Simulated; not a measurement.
# As4BrF6KFe, PBE: a self-consistent calculation at fixed positions

Program: an electronic-structure code (development build), plane waves with its own PAW datasets. The cell is a crystal's, with a point defect. It was generated, and needn't be a real material.

## Input

Lengths are in Å, energies in eV and positions fractional. Keys for the starting density, mixing and convergence are left out.

```yaml
crystal:
  lattice:
    - [2.768235, 4.900456, 0.020779]
    - [-2.860771, 4.953882, 9.0e-06]
    - [0.035419, 0.020468, 9.589841]
  atoms:
    - { symbol: As, position: [0.294411, 0.385445, 0.174728] }
    - { symbol: As, position: [0.716238, 0.615065, 0.201514] }
    - { symbol: As, position: [0.32423, 0.311627, 0.801786] }
    - { symbol: As, position: [0.647678, 0.698781, 0.800264] }
    - { symbol: Br, position: [0.005454, 0.97669, 0.981978] }
    - { symbol: F, position: [0.509917, 0.444144, 0.300898] }
    - { symbol: F, position: [0.529609, 0.984739, 0.327158] }
    - { symbol: F, position: [0.050623, 0.438499, 0.341607] }
    - { symbol: F, position: [0.980972, 0.520476, 0.660561] }
    - { symbol: F, position: [0.509431, 0.073191, 0.681194] }
    - { symbol: F, position: [0.489337, 0.487158, 0.686131] }
    - { symbol: K, position: [0.985114, 0.989751, 0.499702] }
    - { symbol: Fe, position: [0.493932, 0.00068, 0.034308] }
kpoints:
  mp_grid: { grid: [4, 4, 2], shift: [0.5, 0.0, 0.5] }
magnetization:
  spin_polarized: false
scf:
  occupations: { method: fermi_dirac }
  lower_state_search: "off"
hamiltonian:
  pseudopotentials: { kind: paw }
  xc: pbe
basis:
  ecutwfc: 420
```

## Result

- Free energy: -33069.7752 eV per cell, -2543.8289 eV per atom (its zero depends on the PAW datasets)
- Energy extrapolated to zero smearing: -33069.6468 eV per cell
- Valence electrons: 134
- k-points at the start of the run: 16
- Spin: not polarised

Electrons near each atom are the smooth valence density's integral over a sphere (radii in Å: As 1.40, Br 1.40, F 0.96, K 1.40, Fe 1.40). The spheres may overlap, only waves up to 11 Å⁻¹ are summed, and the values aren't ionic charges.

| Atom | Electrons |
|---|---|
| As 1 | 14.17 |
| As 2 | 13.76 |
| As 3 | 14.58 |
| As 4 | 13.70 |
| Br 5 | 5.93 |
| F 6 | 6.72 |
| F 7 | 6.62 |
| F 8 | 6.68 |
| F 9 | 6.66 |
| F 10 | 6.83 |
| F 11 | 6.68 |
| K 12 | 7.76 |
| Fe 13 | 15.49 |

Long-wave Fourier components of the smooth valence density, as its integral over the cell times exp(-iG·r), in electrons:

| h k l | d, Å | Re | Im |
|---|---|---|---|
| 0 0 1 | 9.590 | 14.7 | -1.89 |
| 0 1 0 | 4.927 | -14.1 | -5.01 |
| 1 1 0 | 4.926 | -41.3 | 6.80 |
| 1 0 0 | 4.848 | -34.0 | -0.69 |
| 0 0 2 | 4.795 | -35.3 | -7.22 |
| 0 1 -1 | 4.390 | 8.40 | -3.57 |
| 1 1 1 | 4.390 | -17.6 | -1.33 |
| 0 1 1 | 4.375 | 6.17 | 6.74 |
| 1 1 -1 | 4.374 | -14.7 | -1.91 |
| 1 0 1 | 4.341 | -16.9 | -6.29 |
| 1 0 -1 | 4.311 | -18.8 | -0.54 |
| 0 1 -2 | 3.444 | 44.3 | -2.10 |
| 1 1 2 | 3.443 | 22.6 | 2.66 |
| 0 1 2 | 3.429 | 42.9 | 7.14 |

This state isn't known to be the ground state.
